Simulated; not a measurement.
# Ag2Mo4Te8, LDA: a self-consistent calculation at fixed positions

Program: an electronic-structure code (development build), plane waves with its own PAW datasets. The cell is a known structure type with other elements put in, at an estimated volume. It was generated, and needn't be a real material.

## Input

Lengths are in Å, energies in eV and positions fractional. Keys for the starting density, mixing and convergence are left out.

```yaml
crystal:
  lattice:
    - [0.0, 5.81033196, 5.81033196]
    - [5.81033196, 0.0, 5.81033196]
    - [5.81033196, 5.81033196, 0.0]
  atoms:
    - { symbol: Ag, position: [0.125, 0.125, 0.125] }
    - { symbol: Ag, position: [0.875, 0.875, 0.875] }
    - { symbol: Mo, position: [0.5, 0.5, 0.5] }
    - { symbol: Mo, position: [0.0, 0.5, 0.5] }
    - { symbol: Mo, position: [0.5, 0.5, 0.0] }
    - { symbol: Mo, position: [0.5, 0.0, 0.5] }
    - { symbol: Te, position: [0.262, 0.262, 0.262] }
    - { symbol: Te, position: [0.286, 0.738, 0.738] }
    - { symbol: Te, position: [0.262, 0.262, 0.714] }
    - { symbol: Te, position: [0.738, 0.286, 0.738] }
    - { symbol: Te, position: [0.714, 0.262, 0.262] }
    - { symbol: Te, position: [0.738, 0.738, 0.738] }
    - { symbol: Te, position: [0.262, 0.714, 0.262] }
    - { symbol: Te, position: [0.738, 0.738, 0.286] }
kpoints:
  mp_grid: { grid: [3, 3, 3], shift: [0.0, 0.0, 0.0] }
magnetization:
  spin_polarized: false
scf:
  occupations: { method: fermi_dirac }
  lower_state_search: "off"
hamiltonian:
  pseudopotentials: { kind: paw }
  xc: lda
basis:
  ecutwfc: 420
```

## Result

- Free energy: -88902.1226 eV per cell, -6350.1516 eV per atom (its zero depends on the PAW datasets)
- Energy extrapolated to zero smearing: -88901.7443 eV per cell
- Valence electrons: 222
- k-points at the start of the run: 4
- Spin: not polarised

Electrons near each atom are the smooth valence density's integral over a sphere (radii in Å: Ag 1.40, Mo 1.40, Te 1.40). The spheres may overlap, only waves up to 11 Å⁻¹ are summed, and the values aren't ionic charges.

| Atom | Electrons |
|---|---|
| Ag 1 | 18.07 |
| Ag 2 | 18.07 |
| Mo 3 | 12.54 |
| Mo 4 | 12.54 |
| Mo 5 | 12.54 |
| Mo 6 | 12.54 |
| Te 7 | 14.19 |
| Te 8 | 14.19 |
| Te 9 | 14.19 |
| Te 10 | 14.19 |
| Te 11 | 14.19 |
| Te 12 | 14.19 |
| Te 13 | 14.19 |
| Te 14 | 14.19 |

Long-wave Fourier components of the smooth valence density, as its integral over the cell times exp(-iG·r), in electrons:

| h k l | d, Å | Re | Im |
|---|---|---|---|
| 0 1 0 | 6.709 | -12.6 | 0.00 |
| 1 0 0 | 6.709 | -12.6 | 0.00 |
| 0 0 1 | 6.709 | -12.6 | 0.00 |
| 1 1 1 | 6.709 | 12.6 | 0.00 |
| 0 1 -1 | 4.109 | 32.2 | 0.00 |
| 1 0 -1 | 4.109 | 32.2 | 0.00 |
| 1 1 2 | 4.109 | -32.2 | 0.00 |
| 1 2 1 | 4.109 | -32.2 | 0.00 |
| 1 -1 0 | 4.109 | 32.2 | 0.00 |
| 2 1 1 | 4.109 | -32.2 | 0.00 |
| 0 2 1 | 3.504 | -34.1 | 0.00 |
| 2 0 1 | 3.504 | -34.1 | 0.00 |
| 0 1 2 | 3.504 | -34.1 | 0.00 |
| 1 0 2 | 3.504 | -34.1 | 0.00 |

This state isn't known to be the ground state.
